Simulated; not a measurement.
# Bi2In2, PBE: a self-consistent calculation at fixed positions

Program: an electronic-structure code (development build), plane waves with its own PAW datasets. The cell is strained, with displaced atoms. It was generated, and needn't be a real material.

## Input

Lengths are in Å, energies in eV and positions fractional. Keys for the starting density, mixing and convergence are left out.

```yaml
crystal:
  lattice:
    - [5.081778, 0.080312, -0.253847]
    - [0.080312, 4.805826, -0.18909]
    - [-0.241978, -0.180249, 4.820432]
  atoms:
    - { symbol: Bi, position: [0.027302, 0.494074, 0.360226] }
    - { symbol: Bi, position: [0.521517, 0.016367, 0.586888] }
    - { symbol: In, position: [0.952268, 0.960543, 0.003158] }
    - { symbol: In, position: [0.455806, 0.52091, 0.985439] }
kpoints:
  mp_grid: { grid: [4, 4, 4], shift: [0.5, 0.0, 0.0] }
magnetization:
  spin_polarized: false
scf:
  occupations: { method: fermi_dirac }
  lower_state_search: "off"
hamiltonian:
  pseudopotentials: { kind: paw }
  xc: pbe
basis:
  ecutwfc: 420
```

## Result

- Free energy: -35988.3685 eV per cell, -8997.0921 eV per atom (its zero depends on the PAW datasets)
- Energy extrapolated to zero smearing: -35988.3425 eV per cell
- Valence electrons: 56
- k-points at the start of the run: 32
- Spin: not polarised

Electrons near each atom are the smooth valence density's integral over a sphere (radii in Å: Bi 1.40, In 1.40). The spheres may overlap, only waves up to 11 Å⁻¹ are summed, and the values aren't ionic charges.

| Atom | Electrons |
|---|---|
| Bi 1 | 12.85 |
| Bi 2 | 12.83 |
| In 3 | 11.46 |
| In 4 | 11.41 |

Long-wave Fourier components of the smooth valence density, as its integral over the cell times exp(-iG·r), in electrons:

| h k l | d, Å | Re | Im |
|---|---|---|---|
| 1 0 0 | 5.061 | -0.14 | -0.19 |
| 0 1 0 | 4.794 | -0.27 | 2.24 |
| 0 0 1 | 4.792 | 3.40 | -2.10 |
| 1 0 -1 | 3.664 | 3.71 | 13.2 |
| 1 1 0 | 3.528 | -2.31 | 9.13 |
| 0 1 -1 | 3.523 | -2.28 | -6.67 |
| 1 -1 0 | 3.435 | -1.72 | 5.94 |
| 1 0 1 | 3.321 | 0.34 | -11.9 |
| 0 1 1 | 3.270 | -1.81 | 14.1 |
| 1 1 -1 | 3.025 | 25.8 | 0.16 |
| 1 -1 -1 | 2.809 | 23.6 | -0.16 |
| 1 -1 1 | 2.774 | 24.8 | 4.13 |
| 1 1 1 | 2.688 | 22.4 | 4.83 |
| 2 0 0 | 2.531 | 22.9 | 3.13 |

This state isn't known to be the ground state.
